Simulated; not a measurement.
# Al2Cu3S2O2, r2SCAN: a self-consistent calculation at fixed positions

Program: an electronic-structure code (development build), plane waves with its own PAW datasets. The cell is a slab in vacuum. It was generated, and needn't be a real material.

## Input

Lengths are in Å, energies in eV and positions fractional. Keys for the starting density, mixing and convergence are left out.

```yaml
crystal:
  lattice:
    - [9.055021, 0.0, 0.0]
    - [-0.760745, 3.629132, 0.0]
    - [0.0, 0.0, 19.97651604]
  atoms:
    - { symbol: Al, position: [0.220601, 0.611254, 0.49865982], spin: 0.0 }
    - { symbol: Al, position: [0.87039, 0.443773, 0.53341889], spin: 0.0 }
    - { symbol: Cu, position: [0.006208, 0.002244, 0.42908336], spin: 1.0 }
    - { symbol: S, position: [0.416002, 0.218739, 0.57450038], spin: 0.0 }
    - { symbol: S, position: [0.673248, 0.826864, 0.45871113], spin: 0.0 }
    - { symbol: Cu, position: [0.567052, 0.804308, 0.56356251], spin: 1.0 }
    - { symbol: Cu, position: [0.531067, 0.285374, 0.47241814], spin: 1.0 }
    - { symbol: O, position: [0.006611, 0.512965, 0.42549962], spin: 0.0 }
    - { symbol: O, position: [0.041609, 0.045035, 0.51748322], spin: 0.0 }
kpoints:
  mp_grid: { grid: [2, 5, 1], shift: [0.0, 0.0, 0.0] }
magnetization:
  spin_polarized: true
scf:
  occupations: { method: fermi_dirac }
hamiltonian:
  pseudopotentials: { kind: paw }
  xc: r2scan
efield:
  axis: 3
  dipole_correction: true
basis:
  ecutwfc: 500
```

## Result

- Free energy: -23918.4391 eV per cell, -2657.6043 eV per atom (its zero depends on the PAW datasets)
- Energy extrapolated to zero smearing: -23918.3775 eV per cell
- Valence electrons: 87
- k-points at the start of the run: 6
- Spin: collinear
- Total spin moment of the cell: about 1.1 μB

Electrons near each atom are the smooth valence density's integral over a sphere (radii in Å: Al 1.40, Cu 1.40, S 1.32, O 0.95). The spheres may overlap, only waves up to 11 Å⁻¹ are summed, and the values aren't ionic charges. The spin moments are the program's own, from other spheres that don't overlap.

| Atom | Electrons | Spin moment, μB |
|---|---|---|
| Al 1 | 1.50 | 0.13 |
| Al 2 | 1.55 | -0.08 |
| Cu 3 | 19.38 | 0.47 |
| S 4 | 5.33 | 0.08 |
| S 5 | 5.41 | -0.04 |
| Cu 6 | 18.65 | 0.00 |
| Cu 7 | 18.76 | 0.00 |
| O 8 | 5.65 | 0.16 |
| O 9 | 5.60 | 0.15 |

Long-wave Fourier components of the smooth valence density, as its integral over the cell times exp(-iG·r), in electrons:

| h k l | d, Å | Re | Im |
|---|---|---|---|
| 0 0 1 | 19.977 | -80.8 | -4.36 |
| 0 0 2 | 9.988 | 64.0 | 8.11 |
| 1 0 0 | 8.862 | -10.1 | 10.1 |
| 1 0 1 | 8.101 | 9.96 | -23.9 |
| 1 0 -1 | 8.101 | 10.7 | 4.75 |
| 0 0 3 | 6.659 | -40.5 | -10.7 |
| 1 0 2 | 6.629 | -10.2 | 32.8 |
| 1 0 -2 | 6.629 | -11.6 | -16.6 |
| 1 0 3 | 5.324 | 10.7 | -34.3 |
| 1 0 -3 | 5.324 | 12.3 | 22.6 |
| 0 0 4 | 4.994 | 15.8 | 11.8 |
| 2 0 0 | 4.431 | 51.1 | -22.1 |
| 1 0 4 | 4.351 | -11.1 | 27.9 |
| 1 0 -4 | 4.351 | -12.3 | -21.7 |

This state isn't known to be the ground state.
